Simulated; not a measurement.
# SrMg2Se2Ge2, ωPBEh: a self-consistent calculation at fixed positions

Program: an electronic-structure code (development build), plane waves with its own PAW datasets. The cell is a known structure type with other elements put in, then strained and with its atoms displaced. It was generated, and needn't be a real material.

## Input

Lengths are in Å, energies in eV and positions fractional. Keys for the starting density, mixing and convergence are left out.

```yaml
crystal:
  lattice:
    - [4.983812, 0.184045, -0.000108]
    - [-2.332518, 4.198804, 0.089679]
    - [-0.106463, -2.664815, 9.020728]
  atoms:
    - { symbol: Sr, position: [0.058156, 0.078472, 0.01852] }
    - { symbol: Mg, position: [0.847806, 0.716953, 0.629767] }
    - { symbol: Mg, position: [0.100745, 0.252583, 0.407465] }
    - { symbol: Se, position: [0.471246, 0.868813, 0.279014] }
    - { symbol: Se, position: [0.548007, 0.153249, 0.740575] }
    - { symbol: Ge, position: [0.762355, 0.513794, 0.248294] }
    - { symbol: Ge, position: [0.239477, 0.544163, 0.74922] }
kpoints:
  mp_grid: { grid: [3, 3, 1], shift: [0, 0, 0] }
magnetization:
  spin_polarized: false
scf:
  occupations: { method: fermi_dirac, width: 0.0373 }
hamiltonian:
  pseudopotentials: { kind: paw }
  xc: wpbeh
basis:
  ecutwfc: 420
```

## Result

The hybrid ran on the mesh above. Its free energy and density were then corrected to a 4×4×2 mesh, by adding the change that a PBE run showed between the two meshes.

- Free energy: -26928.3771 eV per cell, -3846.9110 eV per atom (its zero depends on the PAW datasets)
- Valence electrons: 90
- k-points at the start of the run: 5
- Spin: not polarised

Electrons near each atom are the smooth valence density's integral over a sphere (radii in Å: Sr 1.40, Mg 1.40, Se 1.40, Ge 1.40). The spheres may overlap, only waves up to 11 Å⁻¹ are summed, and the values aren't ionic charges.

| Atom | Electrons |
|---|---|
| Sr 1 | 7.92 |
| Mg 2 | 8.76 |
| Mg 3 | 8.73 |
| Se 4 | 14.88 |
| Se 5 | 14.92 |
| Ge 6 | 12.65 |
| Ge 7 | 12.70 |

Long-wave Fourier components of the smooth valence density, as its integral over the cell times exp(-iG·r), in electrons:

| h k l | d, Å | Re | Im |
|---|---|---|---|
| 0 0 1 | 9.074 | -9.16 | 0.88 |
| 0 0 2 | 4.537 | -39.6 | 0.62 |
| 1 0 0 | 4.401 | -6.59 | 1.03 |
| 1 0 -1 | 4.201 | -8.58 | -1.57 |
| 0 1 -1 | 4.200 | -2.83 | -0.07 |
| 1 -1 0 | 4.134 | -8.18 | 0.57 |
| 0 1 0 | 4.133 | -2.35 | -0.18 |
| 1 -1 1 | 3.961 | 2.44 | -4.93 |
| 1 0 1 | 3.756 | 8.35 | -2.93 |
| 1 -1 -1 | 3.591 | -0.91 | 1.28 |
| 0 1 -2 | 3.555 | 1.46 | -11.0 |
| 0 1 1 | 3.436 | 10.4 | -4.72 |
| 1 0 -2 | 3.410 | 16.4 | -2.71 |
| 1 -1 2 | 3.274 | 13.0 | 0.07 |

This state isn't known to be the ground state.
